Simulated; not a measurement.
# N2H12B2, r2SCAN: a self-consistent calculation at fixed positions

Program: an electronic-structure code (development build), plane waves with its own PAW datasets. The cell is a slab in vacuum. It was generated, and needn't be a real material.

## Input

Lengths are in Å, energies in eV and positions fractional. Keys for the starting density, mixing and convergence are left out.

```yaml
crystal:
  lattice:
    - [5.020939, 0.0, 0.0]
    - [-0.07835, -4.896046, 0.0]
    - [0.0, 0.0, 21.78327447]
  atoms:
    - { symbol: "N", position: [0.288867, 0.18306, 0.60979237] }
    - { symbol: "N", position: [0.825444, 0.750352, 0.47572439] }
    - { symbol: H, position: [0.345492, 0.437964, 0.60421975] }
    - { symbol: H, position: [0.831421, 0.537831, 0.47572499] }
    - { symbol: H, position: [0.392421, 0.131971, 0.39020764] }
    - { symbol: H, position: [0.88251, 0.855645, 0.44670249] }
    - { symbol: H, position: [0.368153, 0.119499, 0.57258901] }
    - { symbol: H, position: [0.883239, 0.811852, 0.51494444] }
    - { symbol: B, position: [0.996285, 0.145419, 0.60695418] }
    - { symbol: B, position: [0.501293, 0.771985, 0.48468365] }
    - { symbol: H, position: [0.93134, 0.926353, 0.60587303] }
    - { symbol: H, position: [0.399762, 0.041046, 0.4757347] }
    - { symbol: H, position: [0.91443, 0.263413, 0.40074313] }
    - { symbol: H, position: [0.413715, 0.712136, 0.43854591] }
    - { symbol: H, position: [0.925046, 0.260669, 0.55874757] }
    - { symbol: H, position: [0.414742, 0.719169, 0.52528518] }
kpoints:
  mp_grid: { grid: [4, 4, 1], shift: [0.0, 0.0, 0.0] }
magnetization:
  spin_polarized: false
scf:
  occupations: { method: fermi_dirac }
  lower_state_search: "off"
hamiltonian:
  pseudopotentials: { kind: paw }
  xc: r2scan
efield:
  axis: 3
  dipole_correction: true
  amplitude: -0.074
basis:
  ecutwfc: 500
```

## Result

- Free energy: -1266.5476 eV per cell, -79.1592 eV per atom (its zero depends on the PAW datasets)
- Energy extrapolated to zero smearing: -1266.5287 eV per cell
- Valence electrons: 28
- k-points at the start of the run: 10
- Spin: not polarised

Electrons near each atom are the smooth valence density's integral over a sphere (radii in Å: N 1.02, H 0.66, B 1.15). The spheres may overlap, only waves up to 11 Å⁻¹ are summed, and the values aren't ionic charges.

| Atom | Electrons |
|---|---|
| N 1 | 5.28 |
| N 2 | 5.77 |
| H 3 | 0.63 |
| H 4 | 0.89 |
| H 5 | 0.37 |
| H 6 | 1.29 |
| H 7 | 1.06 |
| H 8 | 1.10 |
| B 9 | 3.49 |
| B 10 | 3.71 |
| H 11 | 0.87 |
| H 12 | 0.63 |
| H 13 | 0.46 |
| H 14 | 0.86 |
| H 15 | 0.76 |
| H 16 | 0.95 |

Long-wave Fourier components of the smooth valence density, as its integral over the cell times exp(-iG·r), in electrons:

| h k l | d, Å | Re | Im |
|---|---|---|---|
| 0 0 1 | 21.783 | -24.7 | 3.98 |
| 0 0 2 | 10.892 | 16.3 | -5.52 |
| 0 0 3 | 7.261 | -6.64 | 3.59 |
| 0 0 4 | 5.446 | -0.42 | 0.94 |
| 1 0 0 | 5.020 | 0.61 | -0.78 |
| 0 1 0 | 4.896 | 4.98 | 1.08 |
| 1 0 1 | 4.892 | 3.18 | 0.41 |
| 1 0 -1 | 4.892 | -3.96 | -1.02 |
| 0 1 1 | 4.777 | 0.30 | -0.62 |
| 0 1 -1 | 4.777 | -8.34 | -4.47 |
| 1 0 2 | 4.559 | -5.80 | 1.81 |
| 1 0 -2 | 4.559 | 5.45 | 4.07 |
| 0 1 2 | 4.466 | -5.44 | 3.23 |
| 0 1 -2 | 4.466 | 8.74 | 9.00 |

This state isn't known to be the ground state.
